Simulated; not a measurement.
# LaPd2, a composed functional: a self-consistent calculation at fixed positions

Program: an electronic-structure code (development build), plane waves with its own PAW datasets. The cell is a known structure type with other elements put in, at an estimated volume. It was generated, and needn't be a real material.

## Input

Lengths are in Å, energies in eV and positions fractional. Keys for the starting density, mixing and convergence are left out.

```yaml
crystal:
  lattice:
    - [0.0, 3.111957, 3.111957]
    - [3.111957, 0.0, 3.111957]
    - [3.111957, 3.111957, 0.0]
  atoms:
    - { symbol: La, position: [0.0, 0.0, 0.0] }
    - { symbol: Pd, position: [0.25, 0.25, 0.25] }
    - { symbol: Pd, position: [0.75, 0.75, 0.75] }
kpoints:
  mp_grid: { grid: [3, 3, 3], shift: [0, 0, 0] }
magnetization:
  spin_polarized: false
scf:
  occupations: { method: fermi_dirac }
hamiltonian:
  pseudopotentials: { kind: paw }
  xc:
    exchange: pbe
    correlation: pbe
    exx: { coeff: 0.467, omega: 0.111 }
basis:
  ecutwfc: 420
```

## Result

The hybrid ran on the mesh above. Its free energy and density were then corrected to a 5×5×5 mesh, by adding the change that a PBE run showed between the two meshes.

- Free energy: -20213.7690 eV per cell, -6737.9230 eV per atom (its zero depends on the PAW datasets)
- Valence electrons: 47
- k-points at the start of the run: 4
- Spin: not polarised

Electrons near each atom are the smooth valence density's integral over a sphere (radii in Å: La 1.40, Pd 1.40). The spheres may overlap, only waves up to 11 Å⁻¹ are summed, and the values aren't ionic charges.

| Atom | Electrons |
|---|---|
| La 1 | 8.56 |
| Pd 2 | 17.56 |
| Pd 3 | 17.56 |

Long-wave Fourier components of the smooth valence density, as its integral over the cell times exp(-iG·r), in electrons:

| h k l | d, Å | Re | Im |
|---|---|---|---|
| 0 0 1 | 3.593 | 5.14 | 0.00 |
| 0 1 0 | 3.593 | 5.14 | 0.00 |
| 1 0 0 | 3.593 | 5.14 | 0.00 |
| 1 1 1 | 3.593 | 5.14 | 0.00 |
| 0 1 1 | 3.112 | -19.8 | 0.00 |
| 1 0 1 | 3.112 | -19.8 | 0.00 |
| 1 1 0 | 3.112 | -19.8 | 0.00 |
| 0 1 -1 | 2.200 | 19.0 | 0.00 |
| 1 0 -1 | 2.200 | 19.0 | 0.00 |
| 1 1 2 | 2.200 | 19.0 | 0.00 |
| 1 2 1 | 2.200 | 19.0 | 0.00 |
| 1 -1 0 | 2.200 | 19.0 | 0.00 |
| 2 1 1 | 2.200 | 19.0 | 0.00 |
| 0 1 2 | 1.877 | 0.99 | 0.00 |

This state isn't known to be the ground state.
